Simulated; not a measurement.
# Cl6Ti2, r2SCAN: a self-consistent calculation at fixed positions

Program: an electronic-structure code (development build), plane waves with its own PAW datasets. The cell is a known structure type with other elements put in, at an estimated volume. It was generated, and needn't be a real material.

## Input

Lengths are in Å, energies in eV and positions fractional. Keys for the starting density, mixing and convergence are left out.

```yaml
crystal:
  lattice:
    - [6.152596, 0.0, 0.0]
    - [-3.076298, 1.776104, 5.898694]
    - [3.076298, -5.328311, 0.0]
  atoms:
    - { symbol: Cl, position: [0.7321, 0.2391, 0.0791] }
    - { symbol: Cl, position: [0.0791, 0.2391, 0.4279] }
    - { symbol: Cl, position: [0.4279, 0.2391, 0.7321] }
    - { symbol: Cl, position: [0.2679, 0.7609, 0.9209] }
    - { symbol: Cl, position: [0.9209, 0.7609, 0.5721] }
    - { symbol: Cl, position: [0.5721, 0.7609, 0.2679] }
    - { symbol: Ti, position: [0.3336, 0.0008, 0.3336] }
    - { symbol: Ti, position: [0.6664, 0.9992, 0.6664] }
kpoints:
  mp_grid: { grid: [4, 3, 4], shift: [0.5, 0.0, 0.5] }
magnetization:
  spin_polarized: false
scf:
  occupations: { method: fermi_dirac }
  lower_state_search: "off"
hamiltonian:
  pseudopotentials: { kind: paw }
  xc: r2scan
basis:
  ecutwfc: 500
```

## Result

- Free energy: -11524.6223 eV per cell, -1440.5778 eV per atom (its zero depends on the PAW datasets)
- Energy extrapolated to zero smearing: -11524.4542 eV per cell
- Valence electrons: 66
- k-points at the start of the run: 24
- Spin: not polarised

Electrons near each atom are the smooth valence density's integral over a sphere (radii in Å: Cl 1.28, Ti 1.40). The spheres may overlap, only waves up to 11 Å⁻¹ are summed, and the values aren't ionic charges.

| Atom | Electrons |
|---|---|
| Cl 1 | 6.24 |
| Cl 2 | 6.24 |
| Cl 3 | 6.24 |
| Cl 4 | 6.24 |
| Cl 5 | 6.24 |
| Cl 6 | 6.24 |
| Ti 7 | 10.76 |
| Ti 8 | 10.76 |

Long-wave Fourier components of the smooth valence density, as its integral over the cell times exp(-iG·r), in electrons:

| h k l | d, Å | Re | Im |
|---|---|---|---|
| 0 1 0 | 5.899 | 22.6 | 0.00 |
| 0 0 1 | 5.102 | -11.0 | 0.00 |
| 1 0 0 | 5.102 | -11.0 | 0.00 |
| 1 -1 1 | 5.102 | -11.0 | 0.00 |
| 0 1 -1 | 4.564 | -9.99 | 0.00 |
| 1 0 1 | 4.564 | -9.99 | 0.00 |
| 1 -1 0 | 4.564 | -9.99 | 0.00 |
| 1 1 0 | 3.404 | -7.29 | 0.00 |
| 0 1 1 | 3.404 | -7.29 | 0.00 |
| 1 -2 1 | 3.404 | -7.29 | 0.00 |
| 1 0 -1 | 3.076 | 3.89 | 0.00 |
| 1 -1 2 | 3.076 | 3.89 | 0.00 |
| 2 -1 1 | 3.076 | 3.89 | 0.00 |
| 0 2 0 | 2.949 | -6.02 | 0.00 |

This state isn't known to be the ground state.
